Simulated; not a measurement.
# Pb4Os3O8Cl, r2SCAN: a self-consistent calculation at fixed positions

Program: an electronic-structure code (development build), plane waves with its own PAW datasets. The cell is a known structure type with other elements put in, at an estimated volume. It was generated, and needn't be a real material.

## Input

Lengths are in Å, energies in eV and positions fractional. Keys for the starting density, mixing and convergence are left out.

```yaml
crystal:
  lattice:
    - [3.90703, 0.0, 0.0]
    - [0.0, 3.90703, 0.0]
    - [0.0, 0.0, 15.259343]
  atoms:
    - { symbol: Pb, position: [0.0, 0.0, 0.0] }
    - { symbol: Pb, position: [0.0, 0.0, 0.237] }
    - { symbol: Pb, position: [0.0, 0.0, 0.501] }
    - { symbol: Pb, position: [0.0, 0.0, 0.745] }
    - { symbol: Os, position: [0.5, 0.5, 0.363] }
    - { symbol: Os, position: [0.5, 0.5, 0.619] }
    - { symbol: Os, position: [0.5, 0.5, 0.87] }
    - { symbol: O, position: [0.5, 0.0, 0.339] }
    - { symbol: O, position: [0.0, 0.5, 0.339] }
    - { symbol: O, position: [0.5, 0.5, 0.478] }
    - { symbol: O, position: [0.5, 0.0, 0.607] }
    - { symbol: O, position: [0.0, 0.5, 0.607] }
    - { symbol: O, position: [0.5, 0.5, 0.747] }
    - { symbol: O, position: [0.5, 0.0, 0.915] }
    - { symbol: O, position: [0.0, 0.5, 0.915] }
    - { symbol: Cl, position: [0.5, 0.5, 0.121] }
kpoints:
  mp_grid: { grid: [5, 5, 2], shift: [0.0, 0.0, 0.0] }
magnetization:
  spin_polarized: false
scf:
  occupations: { method: cold, width: 0.2941 }
  lower_state_search: "off"
hamiltonian:
  pseudopotentials: { kind: paw }
  xc: r2scan
basis:
  ecutwfc: 500
```

## Result

- Free energy: -87497.2800 eV per cell, -5468.5800 eV per atom (its zero depends on the PAW datasets)
- Energy extrapolated to zero smearing: -87497.2606 eV per cell
- Valence electrons: 159
- k-points at the start of the run: 12
- Spin: not polarised

Electrons near each atom are the smooth valence density's integral over a sphere (radii in Å: Pb 1.40, Os 1.40, O 0.95, Cl 1.28). The spheres may overlap, only waves up to 11 Å⁻¹ are summed, and the values aren't ionic charges.

| Atom | Electrons |
|---|---|
| Pb 1 | 11.97 |
| Pb 2 | 11.85 |
| Pb 3 | 11.85 |
| Pb 4 | 11.83 |
| Os 5 | 15.77 |
| Os 6 | 15.57 |
| Os 7 | 15.21 |
| O 8 | 5.77 |
| O 9 | 5.77 |
| O 10 | 5.86 |
| O 11 | 5.82 |
| O 12 | 5.82 |
| O 13 | 5.79 |
| O 14 | 5.72 |
| O 15 | 5.72 |
| Cl 16 | 6.20 |

Long-wave Fourier components of the smooth valence density, as its integral over the cell times exp(-iG·r), in electrons:

| h k l | d, Å | Re | Im |
|---|---|---|---|
| 0 0 1 | 15.259 | -16.6 | 14.0 |
| 0 0 2 | 7.630 | 1.45 | 15.6 |
| 0 0 3 | 5.086 | 14.2 | 18.9 |
| 0 1 0 | 3.907 | -11.0 | 0.00 |
| 1 0 0 | 3.907 | -11.0 | 0.00 |
| 0 0 4 | 3.815 | -12.5 | -3.81 |
| 0 1 1 | 3.785 | 9.87 | -8.25 |
| 0 1 -1 | 3.785 | 9.87 | 8.25 |
| 1 0 1 | 3.785 | 9.87 | -8.25 |
| 1 0 -1 | 3.785 | 9.87 | 8.25 |
| 0 1 2 | 3.478 | 1.56 | -9.15 |
| 0 1 -2 | 3.478 | 1.56 | 9.15 |
| 1 0 2 | 3.478 | 1.56 | -9.15 |
| 1 0 -2 | 3.478 | 1.56 | 9.15 |

This state isn't known to be the ground state.
